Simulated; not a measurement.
# F8Ag2Na2, a composed functional: a self-consistent calculation at fixed positions

Program: an electronic-structure code (development build), plane waves with its own PAW datasets. The cell is strained, with displaced atoms. It was generated, and needn't be a real material.

## Input

Lengths are in Å, energies in eV and positions fractional. Keys for the starting density, mixing and convergence are left out.

```yaml
crystal:
  lattice:
    - [-0.000159, 5.430464, 0.000297]
    - [5.430469, -0.000159, 0.000397]
    - [2.714777, 2.71487, -5.174999]
  atoms:
    - { symbol: F, position: [0.80234, 0.313724, 0.741576] }
    - { symbol: F, position: [0.30973, 0.48518, 0.764378] }
    - { symbol: F, position: [0.472852, 0.994665, 0.738545] }
    - { symbol: F, position: [0.976805, 0.775134, 0.7344] }
    - { symbol: F, position: [0.646397, 0.513465, 0.302496] }
    - { symbol: F, position: [0.234099, 0.721755, 0.254906] }
    - { symbol: F, position: [0.061337, 0.204792, 0.233165] }
    - { symbol: F, position: [0.519141, 0.003282, 0.276523] }
    - { symbol: Ag, position: [0.496987, 0.069131, 0.983579] }
    - { symbol: Ag, position: [0.038518, 0.516236, 0.989118] }
    - { symbol: Na, position: [0.252802, 0.290292, 0.498619] }
    - { symbol: Na, position: [0.753671, 0.772089, 0.458165] }
kpoints:
  mp_grid: { grid: [4, 4, 4], shift: [0.0, 0.0, 0.5] }
magnetization:
  spin_polarized: false
scf:
  occupations: { method: cold, width: 0.0159 }
  lower_state_search: "off"
hamiltonian:
  pseudopotentials: { kind: paw }
  xc:
    exchange: { pbe: { weight: 1.0, kappa: 0.718, mu: 0.2311 } }
    correlation: lda
basis:
  ecutwfc: 420
```

## Result

- Free energy: -24839.0216 eV per cell, -2069.9185 eV per atom (its zero depends on the PAW datasets)
- Energy extrapolated to zero smearing: -24839.0216 eV per cell
- Valence electrons: 112
- k-points at the start of the run: 32
- Spin: not polarised

Electrons near each atom are the smooth valence density's integral over a sphere (radii in Å: F 0.96, Ag 1.40, Na 1.40). The spheres may overlap, only waves up to 11 Å⁻¹ are summed, and the values aren't ionic charges.

| Atom | Electrons |
|---|---|
| F 1 | 6.83 |
| F 2 | 6.94 |
| F 3 | 6.75 |
| F 4 | 6.75 |
| F 5 | 6.68 |
| F 6 | 6.72 |
| F 7 | 6.78 |
| F 8 | 6.77 |
| Ag 9 | 19.32 |
| Ag 10 | 19.54 |
| Na 11 | 8.48 |
| Na 12 | 8.41 |

Long-wave Fourier components of the smooth valence density, as the integral over the cell of the density times exp(-iG·r), in electrons:

| h k l | d, Å | Re | Im |
|---|---|---|---|
| 0 0 1 | 5.175 | 12.8 | 0.88 |
| 0 1 0 | 4.809 | -3.01 | -4.14 |
| 1 0 0 | 4.809 | -4.43 | -6.93 |
| 1 0 1 | 4.809 | 1.04 | -3.89 |
| 0 1 1 | 4.809 | 2.78 | -8.36 |
| 1 -1 0 | 3.840 | -24.5 | -2.12 |
| 1 1 1 | 3.840 | -28.0 | 6.08 |
| 1 1 0 | 3.084 | -34.0 | 10.4 |
| 1 -1 1 | 3.084 | -32.2 | -9.95 |
| 1 -1 -1 | 3.084 | -39.4 | 3.40 |
| 1 1 2 | 3.083 | -38.9 | 6.58 |
| 0 1 -1 | 2.912 | -2.67 | -3.07 |
| 1 0 -1 | 2.912 | 2.45 | -7.45 |
| 1 0 2 | 2.912 | -2.02 | -7.18 |

This state isn't known to be the ground state.
